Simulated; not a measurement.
# P2Mg4O6, PBE: a self-consistent calculation at fixed positions

Program: an electronic-structure code (development build), plane waves with its own PAW datasets. The cell is a known structure type with other elements put in, at an estimated volume. It was generated, and needn't be a real material.

## Input

Lengths are in Å, energies in eV and positions fractional. Keys for the starting density, mixing and convergence are left out.

```yaml
crystal:
  lattice:
    - [4.887546, 2.822146, 0.0]
    - [4.887546, -2.822146, 0.0]
    - [0.0, 0.0, -4.750821]
  atoms:
    - { symbol: P, position: [0.366, 0.634, 0.0] }
    - { symbol: P, position: [0.634, 0.366, 0.5] }
    - { symbol: Mg, position: [0.986, 0.348, 0.062] }
    - { symbol: Mg, position: [0.014, 0.652, 0.562] }
    - { symbol: Mg, position: [0.652, 0.014, 0.062] }
    - { symbol: Mg, position: [0.348, 0.986, 0.562] }
    - { symbol: O, position: [0.324, 0.676, 0.616] }
    - { symbol: O, position: [0.676, 0.324, 0.116] }
    - { symbol: O, position: [0.903, 0.397, 0.594] }
    - { symbol: O, position: [0.097, 0.603, 0.094] }
    - { symbol: O, position: [0.603, 0.097, 0.594] }
    - { symbol: O, position: [0.397, 0.903, 0.094] }
kpoints:
  mp_grid: { grid: [4, 4, 4], shift: [0.0, 0.0, 0.5] }
magnetization:
  spin_polarized: false
scf:
  occupations: { method: fermi_dirac }
  lower_state_search: "off"
hamiltonian:
  pseudopotentials: { kind: paw }
  xc: pbe
basis:
  ecutwfc: 420
```

## Result

- Free energy: -12606.4051 eV per cell, -1050.5338 eV per atom (its zero depends on the PAW datasets)
- Energy extrapolated to zero smearing: -12606.3103 eV per cell
- Valence electrons: 86
- k-points at the start of the run: 14
- Spin: not polarised

Electrons near each atom are the smooth valence density's integral over a sphere (radii in Å: P 1.39, Mg 1.40, O 0.95). The spheres may overlap, only waves up to 11 Å⁻¹ are summed, and the values aren't ionic charges.

| Atom | Electrons |
|---|---|
| P 1 | 6.73 |
| P 2 | 6.73 |
| Mg 3 | 9.92 |
| Mg 4 | 9.92 |
| Mg 5 | 9.92 |
| Mg 6 | 9.92 |
| O 7 | 5.92 |
| O 8 | 5.92 |
| O 9 | 5.84 |
| O 10 | 5.84 |
| O 11 | 5.84 |
| O 12 | 5.84 |

Long-wave Fourier components of the smooth valence density, as its integral over the cell times exp(-iG·r), in electrons:

| h k l | d, Å | Re | Im |
|---|---|---|---|
| 0 1 0 | 4.888 | -1.86 | 0.00 |
| 1 0 0 | 4.888 | -1.86 | 0.00 |
| 1 1 0 | 4.888 | -6.38 | 0.00 |
| 0 1 1 | 3.407 | -4.58 | -6.51 |
| 0 1 -1 | 3.407 | 4.58 | -6.51 |
| 1 0 1 | 3.407 | 4.58 | 6.51 |
| 1 0 -1 | 3.407 | -4.58 | 6.51 |
| 1 -1 0 | 2.822 | -40.4 | 0.00 |
| 2 1 0 | 2.822 | -17.7 | 0.00 |
| 1 2 0 | 2.822 | -17.7 | 0.00 |
| 0 2 0 | 2.444 | 8.49 | 0.00 |
| 2 0 0 | 2.444 | 8.49 | 0.00 |
| 2 2 0 | 2.444 | -15.2 | 0.00 |
| 1 -1 1 | 2.426 | 3.13 | 14.9 |

This state isn't known to be the ground state.
